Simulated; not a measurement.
# Yb2Cl2O4H4, a composed functional: a self-consistent calculation at fixed positions

Program: an electronic-structure code (development build), plane waves with its own PAW datasets. The cell is a slab in vacuum. It was generated, and needn't be a real material.

## Input

Lengths are in Å, energies in eV and positions fractional. Keys for the starting density, mixing and convergence are left out.

```yaml
crystal:
  lattice:
    - [6.761545, 0.0, 0.0]
    - [-1.56697, 7.029743, 0.0]
    - [0.0, 0.0, 19.82380783]
  atoms:
    - { symbol: Yb, position: [0.141545, 0.420284, 0.50384606] }
    - { symbol: Yb, position: [0.914174, 0.881243, 0.51473498] }
    - { symbol: Cl, position: [0.431338, 0.246659, 0.4362725] }
    - { symbol: Cl, position: [0.573716, 0.786216, 0.42877736] }
    - { symbol: O, position: [0.924304, 0.165436, 0.4561482] }
    - { symbol: O, position: [0.148473, 0.136169, 0.56266487] }
    - { symbol: H, position: [0.785301, 0.179653, 0.45475346] }
    - { symbol: H, position: [0.291442, 0.125052, 0.57122264] }
    - { symbol: O, position: [0.212201, 0.743239, 0.54408511] }
    - { symbol: O, position: [0.862696, 0.558303, 0.48227219] }
    - { symbol: H, position: [0.336327, 0.816243, 0.52554996] }
    - { symbol: H, position: [0.725235, 0.484773, 0.49743968] }
kpoints:
  mp_grid: { grid: [3, 3, 1], shift: [0.5, 0.5, 0.0] }
magnetization:
  spin_polarized: false
scf:
  occupations: { method: fermi_dirac }
  lower_state_search: "off"
hamiltonian:
  pseudopotentials: { kind: paw }
  xc: { exchange: { b88: 0.12, rpbe: 0.88 }, correlation: pbe }
efield:
  axis: 3
  dipole_correction: true
basis:
  ecutwfc: 420
```

## Result

- Free energy: -32134.2575 eV per cell, -2677.8548 eV per atom (its zero depends on the PAW datasets)
- Energy extrapolated to zero smearing: -32133.9586 eV per cell
- Valence electrons: 90
- k-points at the start of the run: 5
- Spin: not polarised

Electrons near each atom are the smooth valence density's integral over a sphere (radii in Å: Yb 1.40, Cl 1.28, O 0.95, H 0.66). The spheres may overlap, only waves up to 11 Å⁻¹ are summed, and the values aren't ionic charges.

| Atom | Electrons |
|---|---|
| Yb 1 | 21.85 |
| Yb 2 | 21.85 |
| Cl 3 | 6.11 |
| Cl 4 | 6.11 |
| O 5 | 5.82 |
| O 6 | 5.79 |
| H 7 | 1.06 |
| H 8 | 0.97 |
| O 9 | 5.81 |
| O 10 | 5.76 |
| H 11 | 1.08 |
| H 12 | 0.95 |

Long-wave Fourier components of the smooth valence density, as its integral over the cell times exp(-iG·r), in electrons:

| h k l | d, Å | Re | Im |
|---|---|---|---|
| 0 0 1 | 19.824 | -86.5 | -1.18 |
| 0 0 2 | 9.912 | 76.9 | 1.47 |
| 0 1 0 | 7.030 | 0.04 | 1.91 |
| 0 1 1 | 6.625 | -1.41 | -0.35 |
| 0 1 -1 | 6.625 | 2.68 | -3.88 |
| 0 0 3 | 6.608 | -63.5 | -0.40 |
| 1 0 0 | 6.600 | 34.1 | -8.81 |
| 1 0 1 | 6.262 | -29.2 | 14.6 |
| 1 0 -1 | 6.262 | -39.2 | 2.02 |
| 0 1 2 | 5.734 | 1.72 | -0.68 |
| 0 1 -2 | 5.734 | -6.64 | 6.05 |
| 1 0 2 | 5.493 | 25.4 | -18.0 |
| 1 0 -2 | 5.493 | 43.6 | 4.24 |
| 1 -1 0 | 5.438 | 17.7 | 14.2 |

This state isn't known to be the ground state.
